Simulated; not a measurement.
# In2Te4K2, a composed functional: a self-consistent calculation at fixed positions

Program: an electronic-structure code (development build), plane waves with its own PAW datasets. The cell matches entry 7222840 of the Crystallography Open Database, at 1.016 times its volume per atom.

## Input

Lengths are in Å, energies in eV and positions fractional. Keys for the starting density, mixing and convergence are left out.

```yaml
crystal:
  lattice:
    - [-4.282171, 4.282171, 3.714231]
    - [4.282171, -4.282171, 3.714231]
    - [4.282171, 4.282171, -3.714231]
  atoms:
    - { symbol: In, position: [0.75, 0.25, 0.5] }
    - { symbol: In, position: [0.25, 0.75, 0.5] }
    - { symbol: Te, position: [0.677, 0.177, 0.854] }
    - { symbol: Te, position: [0.177, 0.323, 0.5] }
    - { symbol: Te, position: [0.323, 0.823, 0.146] }
    - { symbol: Te, position: [0.823, 0.677, 0.5] }
    - { symbol: K, position: [0.25, 0.25, 0.0] }
    - { symbol: K, position: [0.75, 0.75, 0.0] }
kpoints:
  mp_grid: { grid: [3, 3, 3], shift: [0.0, 0.0, 0.0] }
magnetization:
  spin_polarized: false
scf:
  occupations: { method: fermi_dirac }
  lower_state_search: "off"
hamiltonian:
  pseudopotentials: { kind: paw }
  xc: { exchange: b88, correlation: lyp }
basis:
  ecutwfc: 420
```

## Result

- Free energy: -42309.1485 eV per cell, -5288.6436 eV per atom (its zero depends on the PAW datasets)
- Energy extrapolated to zero smearing: -42309.1481 eV per cell
- Valence electrons: 108
- k-points at the start of the run: 6
- Spin: not polarised

Electrons near each atom are the smooth valence density's integral over a sphere (radii in Å: In 1.40, Te 1.40, K 1.40). The spheres may overlap, only waves up to 11 Å⁻¹ are summed, and the values aren't ionic charges.

| Atom | Electrons |
|---|---|
| In 1 | 11.45 |
| In 2 | 11.45 |
| Te 3 | 14.17 |
| Te 4 | 14.17 |
| Te 5 | 14.17 |
| Te 6 | 14.17 |
| K 7 | 7.83 |
| K 8 | 7.83 |

Long-wave Fourier components of the smooth valence density, as its integral over the cell times exp(-iG·r), in electrons:

| h k l | d, Å | Re | Im |
|---|---|---|---|
| 1 -1 0 | 6.056 | -18.0 | 0.00 |
| 0 0 1 | 6.056 | -18.0 | 0.00 |
| 1 -1 -1 | 4.282 | 2.76 | 0.00 |
| 1 -1 1 | 4.282 | 2.76 | 0.00 |
| 1 1 -1 | 3.714 | 15.2 | 0.00 |
| 0 1 1 | 3.404 | 29.8 | 0.00 |
| 1 -2 0 | 3.404 | -29.8 | 0.00 |
| 1 -2 1 | 3.404 | 29.8 | 0.00 |
| 0 1 -2 | 3.404 | -29.8 | 0.00 |
| 1 0 1 | 3.404 | -29.8 | 0.00 |
| 1 0 -2 | 3.404 | 29.8 | 0.00 |
| 2 -1 0 | 3.404 | 29.8 | 0.00 |
| 2 -1 -1 | 3.404 | -29.8 | 0.00 |
| 0 2 -1 | 3.166 | -2.51 | 0.00 |

This state isn't known to be the ground state.
